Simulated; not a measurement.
# Er6Co2, PBE: a self-consistent calculation at fixed positions

Program: an electronic-structure code (development build), plane waves with its own PAW datasets. The cell is a known structure type with other elements put in, at an estimated volume. It was generated, and needn't be a real material.

## Input

Lengths are in Å, energies in eV and positions fractional. Keys for the starting density, mixing and convergence are left out.

```yaml
crystal:
  lattice:
    - [3.70969626, 0.0, 0.0]
    - [1.85484813, -6.1487923, 0.0]
    - [0.0, 0.0, -10.15344832]
  atoms:
    - { symbol: Er, position: [0.135, 0.73, 0.943] }
    - { symbol: Er, position: [0.865, 0.27, 0.443] }
    - { symbol: Er, position: [0.865, 0.27, 0.057] }
    - { symbol: Er, position: [0.135, 0.73, 0.557] }
    - { symbol: Co, position: [0.74, 0.52, 0.75] }
    - { symbol: Co, position: [0.26, 0.48, 0.25] }
    - { symbol: Er, position: [0.424, 0.152, 0.75] }
    - { symbol: Er, position: [0.576, 0.848, 0.25] }
kpoints:
  mp_grid: { grid: [5, 3, 2], shift: [0.0, 0.0, 0.5] }
magnetization:
  spin_polarized: true
scf:
  occupations: { method: fermi_dirac, width: 0.0483 }
hamiltonian:
  pseudopotentials: { kind: paw }
  xc: pbe
basis:
  ecutwfc: 420
```

## Result

- Free energy: -82775.4010 eV per cell, -10346.9251 eV per atom (its zero depends on the PAW datasets)
- Energy extrapolated to zero smearing: -82775.2665 eV per cell
- Valence electrons: 166
- k-points at the start of the run: 15 (the crystal's symmetry wasn't imposed)
- Spin: collinear
- Total spin moment of the cell: about 15.1 μB

Electrons near each atom are the smooth valence density's integral over a sphere (radii in Å: Er 1.40, Co 1.39). The spheres may overlap, only waves up to 11 Å⁻¹ are summed, and the values aren't ionic charges. The spin moments are the program's own, from other spheres that don't overlap.

| Atom | Electrons | Spin moment, μB |
|---|---|---|
| Er 1 | 19.87 | 2.43 |
| Er 2 | 19.87 | 2.43 |
| Er 3 | 19.87 | 2.43 |
| Er 4 | 19.87 | 2.43 |
| Co 5 | 16.33 | 0.83 |
| Co 6 | 16.33 | 0.83 |
| Er 7 | 19.87 | 2.43 |
| Er 8 | 19.87 | 2.43 |

Long-wave Fourier components of the smooth valence density, as the integral over the cell of the density times exp(-iG·r), in electrons:

| h k l | d, Å | Re | Im |
|---|---|---|---|
| 0 1 0 | 6.149 | -18.7 | 0.00 |
| 0 1 1 | 5.260 | 0.66 | 0.00 |
| 0 1 -1 | 5.260 | -0.66 | 0.00 |
| 0 0 2 | 5.077 | -11.7 | -0.01 |
| 0 1 2 | 3.915 | 2.55 | -0.01 |
| 0 1 -2 | 3.915 | 2.55 | 0.01 |
| 1 0 0 | 3.552 | 12.1 | 0.00 |
| 1 1 0 | 3.552 | 12.1 | 0.00 |
| 1 0 1 | 3.352 | 3.86 | 0.00 |
| 1 0 -1 | 3.352 | -3.86 | 0.00 |
| 1 1 1 | 3.352 | -3.86 | 0.00 |
| 1 1 -1 | 3.352 | 3.86 | 0.00 |
| 0 2 0 | 3.074 | -42.0 | 0.00 |
| 0 1 3 | 2.965 | -70.5 | 0.00 |

This state isn't known to be the ground state. An open f shell has many self-consistent states, and a run often ends in a higher one.
